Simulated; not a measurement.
# Pb4I4F4, r2SCAN: a self-consistent calculation at fixed positions

Program: an electronic-structure code (development build), plane waves with its own PAW datasets. The cell is strained, with displaced atoms. It was generated, and needn't be a real material.

## Input

Lengths are in Å, energies in eV and positions fractional. Keys for the starting density, mixing and convergence are left out.

```yaml
crystal:
  lattice:
    - [8.581406, -0.092916, 0.046969]
    - [-0.046458, 4.317671, 0.000959]
    - [0.048772, 0.001992, 8.802575]
  atoms:
    - { symbol: Pb, position: [0.126663, 0.340169, 0.131515] }
    - { symbol: Pb, position: [0.622828, 0.171634, 0.20668] }
    - { symbol: Pb, position: [0.380326, 0.793803, 0.861442] }
    - { symbol: Pb, position: [0.86152, 0.72844, 0.872521] }
    - { symbol: I, position: [0.10129, 0.276841, 0.678308] }
    - { symbol: I, position: [0.620699, 0.247291, 0.630616] }
    - { symbol: I, position: [0.389606, 0.740632, 0.321634] }
    - { symbol: I, position: [0.843796, 0.843048, 0.294649] }
    - { symbol: F, position: [0.365807, 0.208173, 0.00389] }
    - { symbol: F, position: [0.893953, 0.25345, 0.999687] }
    - { symbol: F, position: [0.112906, 0.739915, 0.988382] }
    - { symbol: F, position: [0.617205, 0.800189, 0.98738] }
kpoints:
  mp_grid: { grid: [2, 4, 2], shift: [0.0, 0.0, 0.5] }
magnetization:
  spin_polarized: false
scf:
  occupations: { method: fermi_dirac }
  lower_state_search: "off"
hamiltonian:
  pseudopotentials: { kind: paw }
  xc: r2scan
basis:
  ecutwfc: 500
```

## Result

- Free energy: -81040.4597 eV per cell, -6753.3716 eV per atom (its zero depends on the PAW datasets)
- Energy extrapolated to zero smearing: -81040.4597 eV per cell
- Valence electrons: 152
- k-points at the start of the run: 8
- Spin: not polarised

Electrons near each atom are the smooth valence density's integral over a sphere (radii in Å: Pb 1.40, I 1.40, F 0.96). The spheres may overlap, only waves up to 11 Å⁻¹ are summed, and the values aren't ionic charges.

| Atom | Electrons |
|---|---|
| Pb 1 | 11.86 |
| Pb 2 | 12.03 |
| Pb 3 | 11.80 |
| Pb 4 | 11.79 |
| I 5 | 15.11 |
| I 6 | 15.09 |
| I 7 | 15.15 |
| I 8 | 15.27 |
| F 9 | 6.74 |
| F 10 | 6.73 |
| F 11 | 6.76 |
| F 12 | 6.73 |

Long-wave Fourier components of the smooth valence density, as its integral over the cell times exp(-iG·r), in electrons:

| h k l | d, Å | Re | Im |
|---|---|---|---|
| 0 0 1 | 8.802 | 27.1 | -5.36 |
| 1 0 0 | 8.579 | -2.53 | 4.60 |
| 1 0 1 | 6.178 | 13.7 | 0.91 |
| 1 0 -1 | 6.110 | 3.68 | -11.7 |
| 0 0 2 | 4.401 | -14.8 | -0.04 |
| 0 1 0 | 4.317 | 8.18 | -0.05 |
| 2 0 0 | 4.290 | 3.32 | -0.99 |
| 1 0 2 | 3.934 | 0.66 | -10.7 |
| 1 0 -2 | 3.898 | 2.45 | 1.48 |
| 1 -1 0 | 3.890 | -8.62 | 16.9 |
| 0 1 1 | 3.877 | 13.4 | 2.86 |
| 0 1 -1 | 3.875 | -12.0 | 16.9 |
| 2 0 1 | 3.873 | 12.9 | 14.1 |
| 2 0 -1 | 3.840 | -13.2 | 2.91 |

This state isn't known to be the ground state.
